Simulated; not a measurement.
# Cl2Ba2H2, PBE: a self-consistent calculation at fixed positions

Program: an electronic-structure code (development build), plane waves with its own PAW datasets. The cell is strained, with displaced atoms. It was generated, and needn't be a real material.

## Input

Lengths are in Å, energies in eV and positions fractional. Keys for the starting density, mixing and convergence are left out.

```yaml
crystal:
  lattice:
    - [4.351477, 0.041484, -0.009086]
    - [0.041484, 4.383211, -0.018096]
    - [-0.014967, -0.029809, 7.163181]
  atoms:
    - { symbol: Cl, position: [0.25112, 0.254452, 0.654696] }
    - { symbol: Cl, position: [0.747116, 0.756448, 0.353567] }
    - { symbol: Ba, position: [0.243691, 0.244212, 0.205245] }
    - { symbol: Ba, position: [0.745006, 0.754421, 0.797098] }
    - { symbol: H, position: [0.746979, 0.253296, 0.003698] }
    - { symbol: H, position: [0.244034, 0.745942, 0.997069] }
kpoints:
  mp_grid: { grid: [4, 4, 3], shift: [0.0, 0.5, 0.5] }
magnetization:
  spin_polarized: false
scf:
  occupations: { method: fermi_dirac }
  lower_state_search: "off"
hamiltonian:
  pseudopotentials: { kind: paw }
  xc: pbe
basis:
  ecutwfc: 420
```

## Result

- Free energy: -14099.3991 eV per cell, -2349.8998 eV per atom (its zero depends on the PAW datasets)
- Energy extrapolated to zero smearing: -14099.3991 eV per cell
- Valence electrons: 36
- k-points at the start of the run: 24
- Spin: not polarised

Electrons near each atom are the smooth valence density's integral over a sphere (radii in Å: Cl 1.28, Ba 1.40, H 0.66). The spheres may overlap, only waves up to 11 Å⁻¹ are summed, and the values aren't ionic charges.

| Atom | Electrons |
|---|---|
| Cl 1 | 6.23 |
| Cl 2 | 6.23 |
| Ba 3 | 7.35 |
| Ba 4 | 7.35 |
| H 5 | 0.65 |
| H 6 | 0.65 |

Long-wave Fourier components of the smooth valence density, as its integral over the cell times exp(-iG·r), in electrons:

| h k l | d, Å | Re | Im |
|---|---|---|---|
| 0 0 1 | 7.163 | -0.73 | 0.16 |
| 0 1 0 | 4.383 | 0.39 | 0.00 |
| 1 0 0 | 4.351 | -0.07 | 0.00 |
| 0 1 -1 | 3.752 | 1.84 | 0.17 |
| 1 0 -1 | 3.725 | 1.82 | 0.17 |
| 0 1 1 | 3.725 | -1.81 | -0.42 |
| 1 0 1 | 3.712 | -1.61 | -0.41 |
| 0 0 2 | 3.582 | -8.50 | 0.24 |
| 1 1 0 | 3.117 | -13.1 | -0.02 |
| 1 -1 0 | 3.059 | 12.7 | 0.47 |
| 1 1 -1 | 2.868 | 3.99 | -0.03 |
| 1 1 1 | 2.849 | 3.45 | -0.23 |
| 1 -1 1 | 2.816 | -3.71 | -0.05 |
| 1 -1 -1 | 2.810 | -3.57 | -0.23 |

This state isn't known to be the ground state.
